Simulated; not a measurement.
# Si2P2Se2, BLYP: a self-consistent calculation at fixed positions

Program: an electronic-structure code (development build), plane waves with its own PAW datasets. The cell is a known structure type with other elements put in, at an estimated volume. It was generated, and needn't be a real material.

## Input

Lengths are in Å, energies in eV and positions fractional. Keys for the starting density, mixing and convergence are left out.

```yaml
crystal:
  lattice:
    - [0.0, 0.0, 4.784588]
    - [3.435852, 0.0, 0.0]
    - [1.717926, 6.118437, -2.392294]
  atoms:
    - { symbol: Si, position: [0.6188, 0.8812, 0.2376] }
    - { symbol: Si, position: [0.3812, 0.1188, 0.7624] }
    - { symbol: P, position: [0.221, 0.5, 0.0] }
    - { symbol: P, position: [0.779, 0.5, 0.0] }
    - { symbol: Se, position: [0.211, 0.789, 0.422] }
    - { symbol: Se, position: [0.789, 0.211, 0.578] }
kpoints:
  mp_grid: { grid: [4, 5, 3], shift: [0.0, 0.0, 0.5] }
magnetization:
  spin_polarized: false
scf:
  occupations: { method: fermi_dirac }
  lower_state_search: "off"
hamiltonian:
  pseudopotentials: { kind: paw }
  xc: blyp
basis:
  ecutwfc: 420
```

## Result

- Free energy: -13754.6926 eV per cell, -2292.4488 eV per atom (its zero depends on the PAW datasets)
- Energy extrapolated to zero smearing: -13754.6510 eV per cell
- Valence electrons: 50
- k-points at the start of the run: 31
- Spin: not polarised

Electrons near each atom are the smooth valence density's integral over a sphere (radii in Å: Si 1.40, P 1.39, Se 1.40). The spheres may overlap, only waves up to 11 Å⁻¹ are summed, and the values aren't ionic charges.

| Atom | Electrons |
|---|---|
| Si 1 | 3.26 |
| Si 2 | 3.26 |
| P 3 | 4.75 |
| P 4 | 4.75 |
| Se 5 | 15.03 |
| Se 6 | 15.03 |

Long-wave Fourier components of the smooth valence density, as its integral over the cell times exp(-iG·r), in electrons:

| h k l | d, Å | Re | Im |
|---|---|---|---|
| 0 0 1 | 6.118 | -17.1 | 0.00 |
| 1 0 0 | 4.456 | 4.33 | 0.00 |
| 1 0 -1 | 4.456 | 4.33 | 0.00 |
| 0 1 0 | 3.308 | 3.25 | 0.00 |
| 0 1 1 | 3.308 | 3.25 | 0.00 |
| 1 0 1 | 3.104 | -12.9 | 0.00 |
| 1 0 -2 | 3.104 | -12.9 | 0.00 |
| 0 0 2 | 3.059 | 13.8 | 0.00 |
| 1 1 0 | 2.791 | 18.6 | 0.00 |
| 1 -1 -1 | 2.791 | 18.6 | 0.00 |
| 0 1 2 | 2.628 | -16.6 | 0.00 |
| 0 1 -1 | 2.628 | -16.6 | 0.00 |
| 1 1 1 | 2.539 | -17.6 | 0.00 |
| 1 1 -1 | 2.539 | -17.6 | 0.00 |

This state isn't known to be the ground state.
